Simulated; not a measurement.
# SrTe, a composed functional: a self-consistent calculation at fixed positions

Program: an electronic-structure code (development build), plane waves with its own PAW datasets. The cell is a known structure type with other elements put in, then strained and with its atoms displaced. It was generated, and needn't be a real material.

## Input

Lengths are in Å, energies in eV and positions fractional. Keys for the starting density, mixing and convergence are left out.

```yaml
crystal:
  lattice:
    - [0.188866, 3.424345, 3.30313]
    - [3.528193, -0.054937, 3.546933]
    - [3.467372, 3.607327, 0.005884]
  atoms:
    - { symbol: Sr, position: [0.968209, 0.007746, 0.090732] }
    - { symbol: Te, position: [0.604237, 0.445027, 0.465685] }
kpoints:
  mp_grid: { grid: [5, 4, 5], shift: [0.0, 0.0, 0.0] }
magnetization:
  spin_polarized: false
scf:
  occupations: { method: fermi_dirac }
  lower_state_search: "off"
hamiltonian:
  pseudopotentials: { kind: paw }
  xc: { exchange: { rpw86: 0.75, b88: 0.25 }, correlation: lyp }
basis:
  ecutwfc: 420
```

## Result

- Free energy: -10597.8211 eV per cell, -5298.9106 eV per atom (its zero depends on the PAW datasets)
- Energy extrapolated to zero smearing: -10597.8211 eV per cell
- Valence electrons: 26
- k-points at the start of the run: 51
- Spin: not polarised

Electrons near each atom are the smooth valence density's integral over a sphere (radii in Å: Sr 1.40, Te 1.40). The spheres may overlap, only waves up to 11 Å⁻¹ are summed, and the values aren't ionic charges.

| Atom | Electrons |
|---|---|
| Sr 1 | 8.04 |
| Te 2 | 14.27 |

Long-wave Fourier components of the smooth valence density, as its integral over the cell times exp(-iG·r), in electrons:

| h k l | d, Å | Re | Im |
|---|---|---|---|
| 0 1 0 | 4.126 | -5.05 | -4.36 |
| 1 1 1 | 4.042 | -6.17 | -1.40 |
| 0 0 1 | 4.021 | -6.36 | -5.84 |
| 1 0 0 | 3.751 | -3.23 | 8.02 |
| 1 0 1 | 3.535 | 14.9 | -6.59 |
| 1 1 0 | 3.409 | 15.3 | -2.40 |
| 0 1 1 | 3.394 | 13.1 | 2.56 |
| 0 1 -1 | 2.545 | 11.1 | 2.89 |
| 1 2 1 | 2.501 | 10.7 | 0.35 |
| 1 1 2 | 2.500 | 9.73 | -2.05 |
| 1 -1 0 | 2.400 | 7.30 | -5.45 |
| 2 1 1 | 2.372 | 8.65 | -5.74 |
| 1 0 -1 | 2.320 | 6.90 | -3.25 |
| 1 0 2 | 2.168 | -4.76 | -0.87 |

This state isn't known to be the ground state.
